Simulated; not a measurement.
# O4Os2, r2SCAN +U: a self-consistent calculation at fixed positions

Program: an electronic-structure code (development build), plane waves with its own PAW datasets. The cell is strained, with displaced atoms. It was generated, and needn't be a real material.

## Input

Lengths are in Å, energies in eV and positions fractional. Keys for the starting density, mixing and convergence are left out.

```yaml
crystal:
  lattice:
    - [4.615708, -0.020028, -0.013895]
    - [-0.020028, 4.537023, -0.001424]
    - [-0.009827, -0.001007, 3.280809]
  atoms:
    - { symbol: O, position: [0.316567, 0.321207, 0.99289] }
    - { symbol: O, position: [0.184191, 0.827166, 0.487138] }
    - { symbol: O, position: [0.672221, 0.701123, 0.001145] }
    - { symbol: O, position: [0.806522, 0.182597, 0.500827] }
    - { symbol: Os, position: [0.999949, 0.990033, 0.989872] }
    - { symbol: Os, position: [0.49135, 0.497056, 0.524784] }
kpoints:
  mp_grid: { grid: [4, 4, 6], shift: [0.5, 0.0, 0.0] }
magnetization:
  spin_polarized: false
scf:
  occupations: { method: gaussian, width: 0.0411 }
  lower_state_search: "off"
hamiltonian:
  pseudopotentials: { kind: paw }
  xc: r2scan
  hubbard:
    projectors: all-electron-ortho-atomic
    sites: [{ species: Os, l: d, u_eff: 0.53 }]
basis:
  ecutwfc: 500
```

## Result

- Free energy: -25063.7295 eV per cell, -4177.2883 eV per atom (its zero depends on the PAW datasets)
- Energy extrapolated to zero smearing: -25063.7289 eV per cell
- Valence electrons: 56
- k-points at the start of the run: 48
- Spin: not polarised

Electrons near each atom are the smooth valence density's integral over a sphere (radii in Å: O 0.95, Os 1.40). The spheres may overlap, only waves up to 11 Å⁻¹ are summed, and the values aren't ionic charges.

| Atom | Electrons |
|---|---|
| O 1 | 5.76 |
| O 2 | 5.76 |
| O 3 | 5.74 |
| O 4 | 5.71 |
| Os 5 | 15.12 |
| Os 6 | 15.13 |

Eigenvalues of the Hubbard occupation matrices (for one spin):

- Os 5 5d: 0.35 0.39 0.62 0.73 0.95
- Os 6 5d: 0.36 0.39 0.62 0.72 0.95

Long-wave Fourier components of the smooth valence density, as the integral over the cell of the density times exp(-iG·r), in electrons:

| h k l | d, Å | Re | Im |
|---|---|---|---|
| 1 0 0 | 4.615 | -0.64 | -0.68 |
| 0 1 0 | 4.537 | 0.73 | 0.65 |
| 0 0 1 | 3.281 | 0.10 | 1.96 |
| 1 -1 0 | 3.250 | 22.1 | 0.36 |
| 1 1 0 | 3.221 | 22.0 | 1.50 |
| 1 0 -1 | 2.682 | 9.21 | 1.12 |
| 1 0 1 | 2.667 | 9.01 | -0.70 |
| 0 1 -1 | 2.659 | 8.60 | 1.91 |
| 0 1 1 | 2.658 | 9.55 | 0.04 |
| 1 -1 -1 | 2.313 | 12.0 | -1.38 |
| 2 0 0 | 2.308 | 3.56 | 0.11 |
| 1 -1 1 | 2.304 | 11.4 | 2.13 |
| 1 1 -1 | 2.304 | -11.4 | -0.94 |
| 1 1 1 | 2.293 | -11.8 | 1.18 |

This state isn't known to be the ground state.
